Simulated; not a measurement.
# NCH5, PBE: a self-consistent calculation at fixed positions

Program: an electronic-structure code (development build), plane waves with its own PAW datasets. The system is an isolated atom, molecule or cluster in a periodic box.

## Input

Lengths are in Å, energies in eV and positions fractional. Keys for the starting density, mixing and convergence are left out.

```yaml
crystal:
  lattice:
    - [11.227968, 0.0, 0.0]
    - [0.0, 11.328266, 0.0]
    - [0.0, 0.0, 10.573746]
  atoms:
    - { symbol: "N", position: [0.479669289, 0.424440341, 0.519620458] }
    - { symbol: C, position: [0.544094011, 0.530865137, 0.507679937] }
    - { symbol: H, position: [0.392205382, 0.447754869, 0.547631462] }
    - { symbol: H, position: [0.458975732, 0.388732875, 0.431063136] }
    - { symbol: H, position: [0.475194373, 0.611267125, 0.508076957] }
    - { symbol: H, position: [0.607794618, 0.535128928, 0.583527976] }
    - { symbol: H, position: [0.584698229, 0.535463904, 0.416472024] }
kpoints:
  mp_grid: { grid: [1, 1, 1], shift: [0.0, 0.0, 0.0] }
magnetization:
  spin_polarized: false
scf:
  occupations: { method: cold, width: 0.0215 }
  lower_state_search: "off"
hamiltonian:
  pseudopotentials: { kind: paw }
  xc: pbe
basis:
  ecutwfc: 420
```

## Result

- Free energy: -715.0156 eV per cell, -102.1451 eV per atom (its zero depends on the PAW datasets)
- Energy extrapolated to zero smearing: -715.0156 eV per cell
- Valence electrons: 14
- k-points at the start of the run: 1
- Spin: not polarised

Electrons near each atom are the smooth valence density's integral over a sphere (radii in Å: N 1.02, C 1.06, H 0.66). The spheres may overlap, only waves up to 11 Å⁻¹ are summed, and the values aren't ionic charges.

| Atom | Electrons |
|---|---|
| N 1 | 5.46 |
| C 2 | 4.75 |
| H 3 | 0.90 |
| H 4 | 0.92 |
| H 5 | 0.78 |
| H 6 | 0.90 |
| H 7 | 0.91 |

Long-wave Fourier components of the smooth valence density, as its integral over the cell times exp(-iG·r), in electrons:

| h k l | d, Å | Re | Im |
|---|---|---|---|
| 0 1 0 | 11.328 | -12.3 | -1.43 |
| 1 0 0 | 11.228 | -12.8 | 0.61 |
| 0 0 1 | 10.574 | -13.1 | 0.81 |
| 1 1 0 | 7.975 | 10.3 | 0.70 |
| 1 -1 0 | 7.975 | 12.2 | -2.11 |
| 0 1 1 | 7.730 | 11.6 | 0.62 |
| 0 1 -1 | 7.730 | 11.4 | 2.09 |
| 1 0 1 | 7.698 | 12.0 | -1.20 |
| 1 0 -1 | 7.698 | 11.9 | 0.21 |
| 1 1 1 | 6.367 | -9.84 | -0.15 |
| 1 1 -1 | 6.367 | -9.51 | -1.33 |
| 1 -1 1 | 6.367 | -11.3 | 2.60 |
| 1 -1 -1 | 6.367 | -11.4 | 1.23 |
| 0 2 0 | 5.664 | 8.21 | 2.14 |

This state isn't known to be the ground state.
